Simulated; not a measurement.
# Pb2Ni3S2, r2SCAN: a self-consistent calculation at fixed positions

Program: an electronic-structure code (development build), plane waves with its own PAW datasets. The cell is a slab in vacuum. It was generated, and needn't be a real material.

## Input

Lengths are in Å, energies in eV and positions fractional. Keys for the starting density, mixing and convergence are left out.

```yaml
crystal:
  lattice:
    - [5.366887, 0.0, 0.0]
    - [2.599225, 4.992524, 0.0]
    - [0.0, 0.0, 12.529231]
  atoms:
    - { symbol: Pb, position: [0.828763, 0.734321, 0.261667] }
    - { symbol: Pb, position: [0.452873, 0.430047, 0.0658] }
    - { symbol: Ni, position: [0.44784, 0.927514, 0.074374] }
    - { symbol: Ni, position: [0.936214, 0.433854, 0.071707] }
    - { symbol: Ni, position: [0.939415, 0.955138, 0.069745] }
    - { symbol: S, position: [0.149392, 0.103626, 0.203559] }
    - { symbol: S, position: [0.517193, 0.415308, 0.303918] }
kpoints:
  mp_grid: { grid: [4, 4, 1], shift: [0.0, 0.0, 0.0] }
magnetization:
  spin_polarized: false
scf:
  occupations: { method: fermi_dirac }
  lower_state_search: "off"
hamiltonian:
  pseudopotentials: { kind: paw }
  xc: r2scan
basis:
  ecutwfc: 500
```

## Result

- Free energy: -43186.7756 eV per cell, -6169.5394 eV per atom (its zero depends on the PAW datasets)
- Energy extrapolated to zero smearing: -43186.6541 eV per cell
- Valence electrons: 94
- k-points at the start of the run: 10
- Spin: not polarised

Electrons near each atom are the smooth valence density's integral over a sphere (radii in Å: Pb 1.40, Ni 1.38, S 1.32). The spheres may overlap, only waves up to 11 Å⁻¹ are summed, and the values aren't ionic charges.

| Atom | Electrons |
|---|---|
| Pb 1 | 11.82 |
| Pb 2 | 12.03 |
| Ni 3 | 17.52 |
| Ni 4 | 17.46 |
| Ni 5 | 17.38 |
| S 6 | 5.30 |
| S 7 | 5.04 |

Long-wave Fourier components of the smooth valence density, as its integral over the cell times exp(-iG·r), in electrons:

| h k l | d, Å | Re | Im |
|---|---|---|---|
| 0 0 1 | 12.529 | 58.6 | -52.8 |
| 0 0 2 | 6.265 | 19.4 | -46.0 |
| 0 1 0 | 4.992 | 3.97 | 6.14 |
| 1 0 0 | 4.760 | 7.42 | 10.2 |
| 1 1 0 | 4.694 | -7.50 | -4.42 |
| 0 1 1 | 4.638 | 13.3 | -1.73 |
| 0 1 -1 | 4.638 | 0.93 | 1.14 |
| 1 0 1 | 4.450 | 13.6 | -3.12 |
| 1 0 -1 | 4.450 | -2.00 | 6.89 |
| 1 1 1 | 4.396 | -3.71 | -0.10 |
| 1 1 -1 | 4.396 | -0.67 | -14.3 |
| 0 0 3 | 4.176 | 15.4 | -40.5 |
| 0 1 2 | 3.904 | 3.52 | -14.4 |
| 0 1 -2 | 3.904 | 4.47 | 3.02 |

This state isn't known to be the ground state.
